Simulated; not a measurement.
# Br4Nd4Si4, PBE: a self-consistent calculation at fixed positions

Program: an electronic-structure code (development build), plane waves with its own PAW datasets. The cell is a known structure type with other elements put in, at an estimated volume. It was generated, and needn't be a real material.

## Input

Lengths are in Å, energies in eV and positions fractional. Keys for the starting density, mixing and convergence are left out.

```yaml
crystal:
  lattice:
    - [6.830154, 0.0, 0.0]
    - [-1.096663, 6.71162, 0.0]
    - [0.0, 0.0, 6.938413]
  atoms:
    - { symbol: Br, position: [0.0847, 0.2872, 0.116] }
    - { symbol: Br, position: [0.9153, 0.2128, 0.616] }
    - { symbol: Br, position: [0.9153, 0.7128, 0.884] }
    - { symbol: Br, position: [0.0847, 0.7872, 0.384] }
    - { symbol: Nd, position: [0.3177, 0.2106, 0.4647] }
    - { symbol: Nd, position: [0.6823, 0.2894, 0.9647] }
    - { symbol: Nd, position: [0.6823, 0.7894, 0.5353] }
    - { symbol: Nd, position: [0.3177, 0.7106, 0.0353] }
    - { symbol: Si, position: [0.5543, 0.0083, 0.2396] }
    - { symbol: Si, position: [0.4457, 0.4917, 0.7396] }
    - { symbol: Si, position: [0.4457, 0.9917, 0.7604] }
    - { symbol: Si, position: [0.5543, 0.5083, 0.2604] }
kpoints:
  mp_grid: { grid: [3, 3, 3], shift: [0.5, 0.5, 0.5] }
magnetization:
  spin_polarized: false
scf:
  occupations: { method: fermi_dirac, width: 0.1053 }
  lower_state_search: "off"
hamiltonian:
  pseudopotentials: { kind: paw }
  xc: pbe
basis:
  ecutwfc: 420
```

## Result

- Free energy: -43001.5061 eV per cell, -3583.4588 eV per atom (its zero depends on the PAW datasets)
- Energy extrapolated to zero smearing: -43000.4575 eV per cell
- Valence electrons: 100
- k-points at the start of the run: 10
- Spin: not polarised

Electrons near each atom are the smooth valence density's integral over a sphere (radii in Å: Br 1.40, Nd 1.40, Si 1.40). The spheres may overlap, only waves up to 11 Å⁻¹ are summed, and the values aren't ionic charges.

| Atom | Electrons |
|---|---|
| Br 1 | 6.10 |
| Br 2 | 6.10 |
| Br 3 | 6.10 |
| Br 4 | 6.10 |
| Nd 5 | 11.66 |
| Nd 6 | 11.66 |
| Nd 7 | 11.66 |
| Nd 8 | 11.66 |
| Si 9 | 3.28 |
| Si 10 | 3.28 |
| Si 11 | 3.28 |
| Si 12 | 3.28 |

Long-wave Fourier components of the smooth valence density, as its integral over the cell times exp(-iG·r), in electrons:

| h k l | d, Å | Re | Im |
|---|---|---|---|
| 1 0 0 | 6.741 | -11.1 | 0.00 |
| 1 0 1 | 4.835 | -11.3 | 0.00 |
| 1 0 -1 | 4.835 | 11.3 | 0.00 |
| 0 1 1 | 4.824 | -12.3 | 0.00 |
| 0 1 -1 | 4.824 | -12.3 | 0.00 |
| 1 -1 1 | 4.158 | -24.0 | 0.00 |
| 1 -1 -1 | 4.158 | -24.0 | 0.00 |
| 1 1 1 | 3.724 | 22.9 | 0.00 |
| 1 1 -1 | 3.724 | 22.9 | 0.00 |
| 0 0 2 | 3.469 | 23.2 | 0.00 |
| 2 0 0 | 3.370 | -7.80 | 0.00 |
| 0 2 0 | 3.356 | -32.7 | 0.00 |
| 1 -2 0 | 3.218 | 4.65 | 0.00 |
| 1 0 2 | 3.085 | -4.72 | 0.00 |

This state isn't known to be the ground state.
